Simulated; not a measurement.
# HSiGaCa, PBE: a self-consistent calculation at fixed positions

Program: an electronic-structure code (development build), plane waves with its own PAW datasets. The cell is strained, with displaced atoms. It was generated, and needn't be a real material.

## Input

Lengths are in Å, energies in eV and positions fractional. Keys for the starting density, mixing and convergence are left out.

```yaml
crystal:
  lattice:
    - [3.971128, 0.009689, -0.005289]
    - [-1.977173, 3.432562, 0.010434]
    - [-0.006158, 0.010471, 4.616439]
  atoms:
    - { symbol: H, position: [0.671288, 0.332193, 0.924574] }
    - { symbol: Si, position: [0.330244, 0.662156, 0.434724] }
    - { symbol: Ga, position: [0.660615, 0.336635, 0.549485] }
    - { symbol: Ca, position: [0.013781, 0.000571, 0.98562] }
kpoints:
  mp_grid: { grid: [5, 5, 4], shift: [0.5, 0.0, 0.0] }
magnetization:
  spin_polarized: false
scf:
  occupations: { method: cold, width: 0.0266 }
  lower_state_search: "off"
hamiltonian:
  pseudopotentials: { kind: paw }
  xc: pbe
basis:
  ecutwfc: 420
```

## Result

- Free energy: -6252.9368 eV per cell, -1563.2342 eV per atom (its zero depends on the PAW datasets)
- Energy extrapolated to zero smearing: -6252.9368 eV per cell
- Valence electrons: 28
- k-points at the start of the run: 51
- Spin: not polarised

Electrons near each atom are the smooth valence density's integral over a sphere (radii in Å: H 0.66, Si 1.40, Ga 1.40, Ca 1.40). The spheres may overlap, only waves up to 11 Å⁻¹ are summed, and the values aren't ionic charges.

| Atom | Electrons |
|---|---|
| H 1 | 0.69 |
| Si 2 | 3.52 |
| Ga 3 | 12.49 |
| Ca 4 | 8.51 |

Long-wave Fourier components of the smooth valence density, as its integral over the cell times exp(-iG·r), in electrons:

| h k l | d, Å | Re | Im |
|---|---|---|---|
| 0 0 1 | 4.616 | -4.38 | 3.43 |
| 1 0 0 | 3.446 | -0.16 | 6.99 |
| 0 1 0 | 3.437 | -0.07 | -7.67 |
| 1 -1 0 | 3.431 | 0.60 | -8.49 |
| 0 1 1 | 2.763 | 12.4 | 5.01 |
| 1 0 -1 | 2.761 | 12.4 | -5.33 |
| 1 0 1 | 2.761 | 6.86 | -7.16 |
| 1 -1 -1 | 2.760 | 5.95 | 6.47 |
| 0 1 -1 | 2.751 | 6.71 | 6.73 |
| 1 -1 1 | 2.748 | 11.9 | 5.07 |
| 0 0 2 | 2.308 | 11.1 | -3.05 |
| 1 1 0 | 1.989 | 10.9 | -0.21 |
| 2 -1 0 | 1.986 | 10.8 | 0.04 |
| 1 -2 0 | 1.981 | 10.7 | 0.24 |

This state isn't known to be the ground state.
